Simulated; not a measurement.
# Ti2O2, LDA +U: a self-consistent calculation at fixed positions

Program: an electronic-structure code (development build), plane waves with its own PAW datasets. The cell is a known structure type with other elements put in, at an estimated volume. It was generated, and needn't be a real material.

## Input

Lengths are in Å, energies in eV and positions fractional. Keys for the starting density, mixing and convergence are left out.

```yaml
crystal:
  lattice:
    - [4.53720609, 2.26860304, 2.26860304]
    - [2.26860304, 4.53720609, 2.26860304]
    - [2.26860304, 2.26860304, 4.53720609]
  atoms:
    - { symbol: Ti, position: [0.0, 0.0, 0.0], spin: 2.0 }
    - { symbol: Ti, position: [0.5, 0.5, 0.5], spin: 2.0 }
    - { symbol: O, position: [0.25, 0.25, 0.25] }
    - { symbol: O, position: [0.75, 0.75, 0.75] }
kpoints:
  mp_grid: { grid: [7, 7, 7], shift: [0.5, 0.5, 0.5] }
magnetization:
  spin_polarized: true
scf:
  occupations: { method: fermi_dirac, width: 0.013 }
hamiltonian:
  pseudopotentials: { kind: paw }
  xc: lda
  hubbard:
    projectors: all-electron-ortho-atomic
    sites: [{ species: Ti, l: d, u_eff: 2.9 }]
basis:
  ecutwfc: 420
```

## Result

- Free energy: -6010.5570 eV per cell, -1502.6392 eV per atom (its zero depends on the PAW datasets)
- Energy extrapolated to zero smearing: -6010.5570 eV per cell
- Valence electrons: 36
- k-points at the start of the run: 172 (the crystal's symmetry wasn't imposed)
- Spin: collinear
- Total spin moment of the cell: about 0.0 μB

Electrons near each atom are the smooth valence density's integral over a sphere (radii in Å: Ti 1.40, O 0.95). The spheres may overlap, only waves up to 11 Å⁻¹ are summed, and the values aren't ionic charges. The spin moments are the program's own, from other spheres that don't overlap.

| Atom | Electrons | Spin moment, μB |
|---|---|---|
| Ti 1 | 10.93 | -1.31 |
| Ti 2 | 10.93 | 1.31 |
| O 3 | 5.67 | 0.00 |
| O 4 | 5.67 | 0.00 |

Long-wave Fourier components of the smooth valence density, as its integral over the cell times exp(-iG·r), in electrons:

| h k l | d, Å | Re | Im |
|---|---|---|---|
| 0 1 1 | 2.620 | 5.16 | 0.00 |
| 1 0 1 | 2.620 | 4.98 | 0.00 |
| 1 1 0 | 2.620 | 4.98 | 0.00 |
| 2 2 2 | 2.620 | 4.98 | 0.00 |
| 1 1 2 | 2.269 | 18.4 | 0.00 |
| 1 2 1 | 2.269 | 18.4 | 0.00 |
| 2 1 1 | 2.269 | 18.4 | 0.00 |
| 0 1 -1 | 1.604 | 10.8 | 0.00 |
| 1 0 -1 | 1.604 | 11.3 | 0.00 |
| 1 -1 0 | 1.604 | 11.3 | 0.00 |
| 2 3 3 | 1.604 | 11.3 | 0.00 |
| 3 2 3 | 1.604 | 10.8 | 0.00 |
| 3 3 2 | 1.604 | 10.8 | 0.00 |
| 0 0 2 | 1.368 | 2.11 | 0.00 |

This state isn't known to be the ground state.
